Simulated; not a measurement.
# Cs2Cl4CuAg, PBE with spin-orbit coupling: a self-consistent calculation at fixed positions

Program: an electronic-structure code (development build), plane waves with its own PAW datasets. The cell is a crystal's, with a point defect. It was generated, and needn't be a real material.

## Input

Lengths are in Å, energies in eV and positions fractional. Keys for the starting density, mixing and convergence are left out.

```yaml
crystal:
  lattice:
    - [4.27541, -0.063404, -0.124284]
    - [2.276869, -9.719485, -0.119983]
    - [0.161549, -0.034255, -5.773087]
  atoms:
    - { symbol: Cs, position: [0.567161, 0.837464, 0.766062] }
    - { symbol: Cs, position: [0.465106, 0.150177, 0.216908] }
    - { symbol: Cl, position: [0.240187, 0.545987, 0.765163] }
    - { symbol: Cl, position: [0.826484, 0.418327, 0.220825] }
    - { symbol: Cu, position: [0.883536, 0.401816, 0.75644], spin: 1, spin_axis: [0.02797, -0.00593, -0.99959] }
    - { symbol: Ag, position: [0.211698, 0.615531, 0.303038] }
    - { symbol: Cl, position: [0.970282, 0.133177, 0.715454] }
    - { symbol: Cl, position: [0.053647, 0.861353, 0.21161] }
kpoints:
  mp_grid: { grid: [4, 2, 3], shift: [0.5, 0.5, 0.5] }
magnetization:
  noncollinear: true
  spin_orbit: true
scf:
  occupations: { method: fermi_dirac }
hamiltonian:
  pseudopotentials: { kind: paw_fr }
  xc: pbe
total_charge: -1
basis:
  ecutwfc: 420
```

## Result

- Free energy: -29887.8764 eV per cell, -3735.9846 eV per atom (its zero depends on the PAW datasets)
- Energy extrapolated to zero smearing: -29887.8333 eV per cell
- Valence electrons: 85
- k-points at the start of the run: 24
- Spin: spinor wavefunctions, with every site's spin moment under 0.01 μB

Electrons near each atom are the smooth valence density's integral over a sphere (radii in Å: Cs 1.40, Cl 1.28, Cu 1.40, Ag 1.40). The spheres may overlap, only waves up to 11 Å⁻¹ are summed, and the values aren't ionic charges.

| Atom | Electrons |
|---|---|
| Cs 1 | 6.72 |
| Cs 2 | 6.73 |
| Cl 3 | 6.23 |
| Cl 4 | 6.20 |
| Cu 5 | 18.20 |
| Ag 6 | 17.97 |
| Cl 7 | 6.22 |
| Cl 8 | 6.28 |

Long-wave Fourier components of the smooth valence density, as its integral over the cell times exp(-iG·r), in electrons:

| h k l | d, Å | Re | Im |
|---|---|---|---|
| 0 1 0 | 9.684 | -23.4 | 0.50 |
| 0 0 1 | 5.766 | -1.07 | 1.75 |
| 0 1 1 | 4.978 | 17.6 | -5.94 |
| 0 1 -1 | 4.931 | -11.4 | 0.30 |
| 0 2 0 | 4.842 | 9.12 | 1.36 |
| 1 1 0 | 4.194 | 5.38 | -2.70 |
| 1 0 0 | 4.144 | 18.8 | -4.10 |
| 0 2 1 | 3.728 | -21.2 | 12.2 |
| 0 2 -1 | 3.689 | 20.9 | 2.60 |
| 1 2 0 | 3.609 | -22.0 | 9.37 |
| 1 -1 0 | 3.515 | -30.3 | 7.78 |
| 1 1 1 | 3.490 | 24.9 | -13.0 |
| 1 0 1 | 3.453 | -20.9 | 11.7 |
| 1 1 -1 | 3.302 | -29.7 | 5.53 |

This state isn't known to be the ground state.
